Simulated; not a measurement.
# V2P2Na2F10As, PBEsol +U: a self-consistent calculation at fixed positions

Program: an electronic-structure code (development build), plane waves with its own PAW datasets. The cell is a crystal's, with a point defect. It was generated, and needn't be a real material.

## Input

Lengths are in Å, energies in eV and positions fractional. Keys for the starting density, mixing and convergence are left out.

```yaml
crystal:
  lattice:
    - [6.909636, 0.007897, -0.001677]
    - [0.010236, 8.976695, -0.009846]
    - [-3.215309, -0.011167, 6.824938]
  atoms:
    - { symbol: V, position: [0.756246, 0.250597, 0.055832], spin: 2.0 }
    - { symbol: V, position: [0.281509, 0.772362, 0.991072], spin: -2.0 }
    - { symbol: P, position: [0.255294, 0.433049, 0.259906] }
    - { symbol: P, position: [0.756072, 0.936849, 0.766808] }
    - { symbol: Na, position: [0.24944, 0.417024, 0.72771] }
    - { symbol: Na, position: [0.769673, 0.90318, 0.300205] }
    - { symbol: F, position: [0.763463, 0.182681, 0.752148] }
    - { symbol: F, position: [0.250593, 0.657659, 0.237152] }
    - { symbol: F, position: [0.838877, 0.025144, 0.127301] }
    - { symbol: F, position: [0.159754, 0.533731, 0.887067] }
    - { symbol: F, position: [0.084632, 0.336055, 0.087145] }
    - { symbol: F, position: [0.964005, 0.828486, 0.909165] }
    - { symbol: F, position: [0.614005, 0.467764, 0.863604] }
    - { symbol: F, position: [0.3441, 0.960511, 0.128458] }
    - { symbol: F, position: [0.432061, 0.1735, 0.926492] }
    - { symbol: F, position: [0.561627, 0.680115, 0.075449] }
    - { symbol: As, position: [0.709254, 0.621238, 0.632091] }
kpoints:
  mp_grid: { grid: [3, 2, 3], shift: [0.5, 0.5, 0.5] }
magnetization:
  spin_polarized: true
scf:
  occupations: { method: fermi_dirac }
hamiltonian:
  pseudopotentials: { kind: paw }
  xc: pbesol
  hubbard:
    projectors: all-electron-ortho-atomic
    sites: [{ species: V, l: d, u_eff: 4.97 }]
total_charge: 1
basis:
  ecutwfc: 420
```

## Result

- Free energy: -23011.2165 eV per cell, -1353.6010 eV per atom (its zero depends on the PAW datasets)
- Energy extrapolated to zero smearing: -23011.1354 eV per cell
- Valence electrons: 138
- k-points at the start of the run: 9
- Spin: collinear
- Total spin moment of the cell: about 1.1 μB

Electrons near each atom are the smooth valence density's integral over a sphere (radii in Å: V 1.40, P 1.39, Na 1.40, F 0.96, As 1.40). The spheres may overlap, only waves up to 11 Å⁻¹ are summed, and the values aren't ionic charges. The spin moments are the program's own, from other spheres that don't overlap.

| Atom | Electrons | Spin moment, μB |
|---|---|---|
| V 1 | 11.56 | 2.28 |
| V 2 | 11.89 | -1.60 |
| P 3 | 5.03 | -0.14 |
| P 4 | 4.50 | -0.14 |
| Na 5 | 8.54 | 0.00 |
| Na 6 | 8.44 | 0.00 |
| F 7 | 6.56 | 0.01 |
| F 8 | 6.60 | 0.01 |
| F 9 | 6.69 | -0.03 |
| F 10 | 6.66 | 0.04 |
| F 11 | 6.76 | -0.05 |
| F 12 | 6.76 | 0.00 |
| F 13 | 6.58 | 0.02 |
| F 14 | 6.63 | 0.04 |
| F 15 | 6.62 | -0.03 |
| F 16 | 6.64 | 0.03 |
| As 17 | 13.37 | 0.75 |

Long-wave Fourier components of the smooth valence density, as its integral over the cell times exp(-iG·r), in electrons:

| h k l | d, Å | Re | Im |
|---|---|---|---|
| 0 1 0 | 8.977 | -9.77 | 10.4 |
| 0 0 1 | 6.824 | 52.7 | 7.09 |
| 1 0 0 | 6.250 | -5.81 | 9.99 |
| 1 0 -1 | 6.077 | 8.55 | -9.74 |
| 0 1 -1 | 5.438 | 0.51 | 14.5 |
| 0 1 1 | 5.427 | 13.1 | -25.0 |
| 1 1 0 | 5.132 | 12.7 | 12.7 |
| 1 -1 0 | 5.127 | -3.73 | 19.9 |
| 1 1 -1 | 5.039 | 24.6 | 7.77 |
| 1 -1 -1 | 5.025 | -42.0 | -7.19 |
| 0 2 0 | 4.488 | -6.14 | -0.86 |
| 1 0 1 | 3.861 | -8.36 | -14.9 |
| 0 2 -1 | 3.754 | -23.8 | 4.61 |
| 0 2 1 | 3.746 | -7.34 | 9.24 |

This state isn't known to be the ground state.
